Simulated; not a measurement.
# Sb2Rh2Fe2Te2Sm2, PBE: a self-consistent calculation at fixed positions

Program: an electronic-structure code (development build), plane waves with its own PAW datasets. The cell is a stack of two films. It was generated, and needn't be a real material.

## Input

Lengths are in Å, energies in eV and positions fractional. Keys for the starting density, mixing and convergence are left out.

```yaml
crystal:
  lattice:
    - [4.547449, -0.012116, 0.07821]
    - [-0.012116, 4.576067, 0.023656]
    - [0.24204, 0.073209, 13.392291]
  atoms:
    - { symbol: Sb, position: [0.451933, 0.506738, 0.172675] }
    - { symbol: Sb, position: [0.013421, 0.117729, 0.375029] }
    - { symbol: Rh, position: [0.909086, 0.595053, 0.0698] }
    - { symbol: Rh, position: [0.485312, 0.028346, 0.2545] }
    - { symbol: Fe, position: [0.94462, 0.046139, 0.176755] }
    - { symbol: Fe, position: [0.466155, 0.577637, 0.35977] }
    - { symbol: Te, position: [0.916604, 0.109052, 0.568143] }
    - { symbol: Te, position: [0.385548, 0.719351, 0.843089] }
    - { symbol: Sm, position: [0.378896, 0.705669, 0.594603] }
    - { symbol: Sm, position: [0.859109, 0.138802, 0.844089] }
kpoints:
  mp_grid: { grid: [4, 4, 2], shift: [0.5, 0.5, 0.5] }
magnetization:
  spin_polarized: false
scf:
  occupations: { method: fermi_dirac }
  lower_state_search: "off"
hamiltonian:
  pseudopotentials: { kind: paw }
  xc: pbe
basis:
  ecutwfc: 420
```

## Result

- Free energy: -65174.1470 eV per cell, -6517.4147 eV per atom (its zero depends on the PAW datasets)
- Energy extrapolated to zero smearing: -65173.0529 eV per cell
- Valence electrons: 160
- k-points at the start of the run: 16
- Spin: not polarised

Electrons near each atom are the smooth valence density's integral over a sphere (radii in Å: Sb 1.40, Rh 1.40, Fe 1.40, Te 1.40, Sm 1.40). The spheres may overlap, only waves up to 11 Å⁻¹ are summed, and the values aren't ionic charges.

| Atom | Electrons |
|---|---|
| Sb 1 | 13.33 |
| Sb 2 | 13.13 |
| Rh 3 | 16.09 |
| Rh 4 | 16.54 |
| Fe 5 | 15.53 |
| Fe 6 | 15.38 |
| Te 7 | 14.32 |
| Te 8 | 14.20 |
| Sm 9 | 13.72 |
| Sm 10 | 13.67 |

Long-wave Fourier components of the smooth valence density, as its integral over the cell times exp(-iG·r), in electrons:

| h k l | d, Å | Re | Im |
|---|---|---|---|
| 0 0 1 | 13.386 | -1.64 | -32.2 |
| 0 0 2 | 6.693 | -21.1 | -3.62 |
| 0 1 0 | 4.576 | 11.8 | 7.36 |
| 1 0 0 | 4.545 | -1.90 | 2.50 |
| 0 0 3 | 4.462 | -24.5 | 17.3 |
| 1 0 1 | 4.351 | 9.26 | 18.3 |
| 0 1 1 | 4.344 | -19.9 | 5.98 |
| 0 1 -1 | 4.316 | -3.03 | 6.73 |
| 1 0 -1 | 4.258 | 6.48 | 4.04 |
| 1 0 2 | 3.823 | 31.1 | -8.07 |
| 0 1 2 | 3.796 | -10.1 | 9.91 |
| 0 1 -2 | 3.759 | -20.8 | 0.90 |
| 1 0 -2 | 3.700 | 17.3 | 19.7 |
| 0 0 4 | 3.346 | -40.6 | -27.8 |

This state isn't known to be the ground state.
